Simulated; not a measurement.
# Hg2Cl2, r2SCAN: a self-consistent calculation at fixed positions

Program: an electronic-structure code (development build), plane waves with its own PAW datasets. The cell is a known structure type with other elements put in, at an estimated volume. It was generated, and needn't be a real material.

## Input

Lengths are in Å, energies in eV and positions fractional. Keys for the starting density, mixing and convergence are left out.

```yaml
crystal:
  lattice:
    - [0.0, 6.33311, 0.0]
    - [6.33311, 0.0, 0.0]
    - [3.166555, 3.166555, -5.345324]
  atoms:
    - { symbol: Hg, position: [0.117, 0.117, 0.766] }
    - { symbol: Hg, position: [0.883, 0.883, 0.234] }
    - { symbol: Cl, position: [0.347, 0.347, 0.306] }
    - { symbol: Cl, position: [0.653, 0.653, 0.694] }
kpoints:
  mp_grid: { grid: [4, 4, 4], shift: [0.0, 0.0, 0.5] }
magnetization:
  spin_polarized: false
scf:
  occupations: { method: fermi_dirac, width: 0.0269 }
  lower_state_search: "off"
hamiltonian:
  pseudopotentials: { kind: paw }
  xc: r2scan
basis:
  ecutwfc: 500
```

## Result

- Free energy: -29824.5709 eV per cell, -7456.1427 eV per atom (its zero depends on the PAW datasets)
- Energy extrapolated to zero smearing: -29824.5709 eV per cell
- Valence electrons: 54
- k-points at the start of the run: 11
- Spin: not polarised

Electrons near each atom are the smooth valence density's integral over a sphere (radii in Å: Hg 1.40, Cl 1.28). The spheres may overlap, only waves up to 11 Å⁻¹ are summed, and the values aren't ionic charges.

| Atom | Electrons |
|---|---|
| Hg 1 | 18.55 |
| Hg 2 | 18.55 |
| Cl 3 | 6.15 |
| Cl 4 | 6.15 |

Long-wave Fourier components of the smooth valence density, as its integral over the cell times exp(-iG·r), in electrons:

| h k l | d, Å | Re | Im |
|---|---|---|---|
| 0 1 0 | 5.449 | 18.6 | 0.00 |
| 0 1 1 | 5.449 | 18.6 | 0.00 |
| 1 0 0 | 5.449 | 18.6 | 0.00 |
| 1 0 1 | 5.449 | 18.6 | 0.00 |
| 0 0 1 | 5.345 | -0.49 | 0.00 |
| 1 1 1 | 4.478 | 42.1 | 0.00 |
| 1 -1 0 | 4.478 | 42.1 | 0.00 |
| 0 2 1 | 3.167 | 33.6 | 0.00 |
| 2 0 1 | 3.167 | 33.6 | 0.00 |
| 0 1 2 | 3.106 | -7.75 | 0.00 |
| 0 1 -1 | 3.106 | -7.75 | 0.00 |
| 1 0 2 | 3.106 | -7.75 | 0.00 |
| 1 0 -1 | 3.106 | -7.75 | 0.00 |
| 1 2 1 | 2.738 | 13.9 | 0.00 |

This state isn't known to be the ground state.
